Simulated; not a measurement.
# TmP, PBEsol: a self-consistent calculation at fixed positions

Program: an electronic-structure code (development build), plane waves with its own PAW datasets. The cell is a known structure type with other elements put in, at an estimated volume. It was generated, and needn't be a real material.

## Input

Lengths are in Å, energies in eV and positions fractional. Keys for the starting density, mixing and convergence are left out.

```yaml
crystal:
  lattice:
    - [0.0, 2.754149, 2.754149]
    - [2.754149, 0.0, 2.754149]
    - [2.754149, 2.754149, 0.0]
  atoms:
    - { symbol: Tm, position: [0.0, 0.0, 0.0] }
    - { symbol: P, position: [0.5, 0.5, 0.5] }
kpoints:
  mp_grid: { grid: [6, 6, 6], shift: [0.0, 0.0, 0.0] }
magnetization:
  spin_polarized: false
scf:
  occupations: { method: fermi_dirac }
  lower_state_search: "off"
hamiltonian:
  pseudopotentials: { kind: paw }
  xc: pbesol
basis:
  ecutwfc: 420
```

## Result

- Free energy: -13538.0643 eV per cell, -6769.0321 eV per atom (its zero depends on the PAW datasets)
- Energy extrapolated to zero smearing: -13537.8880 eV per cell
- Valence electrons: 28
- k-points at the start of the run: 16
- Spin: not polarised

Electrons near each atom are the smooth valence density's integral over a sphere (radii in Å: Tm 1.40, P 1.39). The spheres may overlap, only waves up to 11 Å⁻¹ are summed, and the values aren't ionic charges.

| Atom | Electrons |
|---|---|
| Tm 1 | 20.97 |
| P 2 | 4.58 |

Long-wave Fourier components of the smooth valence density, as its integral over the cell times exp(-iG·r), in electrons:

| h k l | d, Å | Re | Im |
|---|---|---|---|
| 0 0 1 | 3.180 | 14.2 | 0.00 |
| 0 1 0 | 3.180 | 14.2 | 0.00 |
| 1 0 0 | 3.180 | 14.2 | 0.00 |
| 1 1 1 | 3.180 | 14.2 | 0.00 |
| 0 1 1 | 2.754 | 16.4 | 0.00 |
| 1 0 1 | 2.754 | 16.4 | 0.00 |
| 1 1 0 | 2.754 | 16.4 | 0.00 |
| 0 1 -1 | 1.948 | 11.5 | 0.00 |
| 1 0 -1 | 1.948 | 11.5 | 0.00 |
| 1 1 2 | 1.948 | 11.5 | 0.00 |
| 1 2 1 | 1.948 | 11.5 | 0.00 |
| 1 -1 0 | 1.948 | 11.5 | 0.00 |
| 2 1 1 | 1.948 | 11.5 | 0.00 |
| 0 1 2 | 1.661 | 9.49 | 0.00 |

This state isn't known to be the ground state.
